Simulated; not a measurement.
# Cr3AlB4, r2SCAN: a self-consistent calculation at fixed positions

Program: an electronic-structure code (development build), plane waves with its own PAW datasets. The cell is strained, with displaced atoms. It was generated, and needn't be a real material.

## Input

Lengths are in Å, energies in eV and positions fractional. Keys for the starting density, mixing and convergence are left out.

```yaml
crystal:
  lattice:
    - [3.023683, 0.015813, 0.024963]
    - [0.042503, 8.183964, 0.061297]
    - [0.024795, 0.022652, 3.001271]
  atoms:
    - { symbol: Cr, position: [0.961868, 0.32477, 0.98711] }
    - { symbol: Cr, position: [0.989573, 0.687032, 0.016782] }
    - { symbol: Al, position: [0.509104, 0.498384, 0.492309] }
    - { symbol: B, position: [0.549351, 0.208771, 0.474936] }
    - { symbol: B, position: [0.485574, 0.800836, 0.458054] }
    - { symbol: B, position: [0.018601, 0.110309, 0.52121] }
    - { symbol: B, position: [0.968948, 0.894557, 0.48632] }
    - { symbol: Cr, position: [0.481052, 8.9e-05, 0.01869] }
kpoints:
  mp_grid: { grid: [6, 3, 6], shift: [0.0, 0.5, 0.0] }
magnetization:
  spin_polarized: false
scf:
  occupations: { method: cold, width: 0.0222 }
  lower_state_search: "off"
hamiltonian:
  pseudopotentials: { kind: paw }
  xc: r2scan
basis:
  ecutwfc: 500
```

## Result

- Free energy: -11315.6834 eV per cell, -1414.4604 eV per atom (its zero depends on the PAW datasets)
- Energy extrapolated to zero smearing: -11315.6833 eV per cell
- Valence electrons: 57
- k-points at the start of the run: 56
- Spin: not polarised

Electrons near each atom are the smooth valence density's integral over a sphere (radii in Å: Cr 1.40, Al 1.40, B 1.15). The spheres may overlap, only waves up to 11 Å⁻¹ are summed, and the values aren't ionic charges.

| Atom | Electrons |
|---|---|
| Cr 1 | 13.83 |
| Cr 2 | 13.77 |
| Al 3 | 2.60 |
| B 4 | 3.34 |
| B 5 | 3.38 |
| B 6 | 3.47 |
| B 7 | 3.53 |
| Cr 8 | 14.09 |

Long-wave Fourier components of the smooth valence density, as the integral over the cell of the density times exp(-iG·r), in electrons:

| h k l | d, Å | Re | Im |
|---|---|---|---|
| 0 1 0 | 8.183 | 5.37 | 0.27 |
| 0 2 0 | 4.091 | -4.49 | 1.28 |
| 1 0 0 | 3.023 | 8.77 | 2.27 |
| 0 0 1 | 3.001 | 22.1 | -1.95 |
| 1 1 0 | 2.845 | -13.1 | -1.75 |
| 0 1 1 | 2.831 | 1.00 | -0.82 |
| 1 -1 0 | 2.826 | -16.4 | -2.61 |
| 0 1 -1 | 2.804 | -2.71 | 1.47 |
| 0 3 0 | 2.728 | 22.3 | -1.69 |
| 1 2 0 | 2.443 | -17.6 | -2.19 |
| 0 2 1 | 2.437 | -2.11 | 0.30 |
| 1 -2 0 | 2.420 | -14.9 | -3.04 |
| 0 2 -1 | 2.403 | -0.43 | 1.08 |
| 1 0 1 | 2.147 | 6.56 | 2.03 |

This state isn't known to be the ground state. Spin polarisation was switched off, and a magnetic state may lie much lower.
